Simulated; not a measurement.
# In3, PBE with spin-orbit coupling: a self-consistent calculation at fixed positions

Program: an electronic-structure code (development build), plane waves with its own PAW datasets. The cell is a crystal's, with a point defect. It was generated, and needn't be a real material.

## Input

Lengths are in Å, energies in eV and positions fractional. Keys for the starting density, mixing and convergence are left out.

```yaml
crystal:
  lattice:
    - [4.810335, 0.002662, -0.031039]
    - [0.002662, 4.864699, 0.009433]
    - [-0.031039, 0.009433, 4.838676]
  atoms:
    - { symbol: In, position: [0.904165, 0.533488, 0.403237] }
    - { symbol: In, position: [0.545919, 0.002734, 0.518111] }
    - { symbol: In, position: [0.550369, 0.507059, 0.957154] }
kpoints:
  mp_grid: { grid: [4, 4, 4], shift: [0.0, 0.0, 0.5] }
magnetization:
  noncollinear: true
  spin_orbit: true
scf:
  occupations: { method: fermi_dirac }
hamiltonian:
  pseudopotentials: { kind: paw_fr }
  xc: pbe
basis:
  ecutwfc: 420
```

## Result

- Free energy: -16798.2081 eV per cell, -5599.4027 eV per atom (its zero depends on the PAW datasets)
- Energy extrapolated to zero smearing: -16798.1708 eV per cell
- Valence electrons: 39
- k-points at the start of the run: 32
- Spin: spinor wavefunctions, with every site's spin moment under 0.01 μB

Electrons near each atom are the smooth valence density's integral over a sphere (radii in Å: In 1.40). The spheres may overlap, only waves up to 11 Å⁻¹ are summed, and the values aren't ionic charges.

| Atom | Electrons |
|---|---|
| In 1 | 11.40 |
| In 2 | 11.33 |
| In 3 | 11.37 |

Long-wave Fourier components of the smooth valence density, as its integral over the cell times exp(-iG·r), in electrons:

| h k l | d, Å | Re | Im |
|---|---|---|---|
| 0 1 0 | 4.865 | -10.0 | 2.41 |
| 0 0 1 | 4.838 | -8.65 | -1.95 |
| 1 0 0 | 4.810 | -11.0 | 11.9 |
| 0 1 1 | 3.437 | -8.70 | 2.48 |
| 1 0 -1 | 3.433 | -7.11 | 3.20 |
| 0 1 -1 | 3.424 | -10.5 | -4.35 |
| 1 1 0 | 3.422 | -7.87 | -3.67 |
| 1 -1 0 | 3.418 | -5.70 | -6.11 |
| 1 0 1 | 3.389 | -3.49 | -10.6 |
| 1 -1 -1 | 2.808 | 20.0 | -3.34 |
| 1 1 -1 | 2.803 | 19.5 | -7.05 |
| 1 1 1 | 2.786 | 17.2 | 2.36 |
| 1 -1 1 | 2.776 | 14.5 | 4.22 |
| 0 2 0 | 2.432 | 17.7 | -3.24 |

This state isn't known to be the ground state.
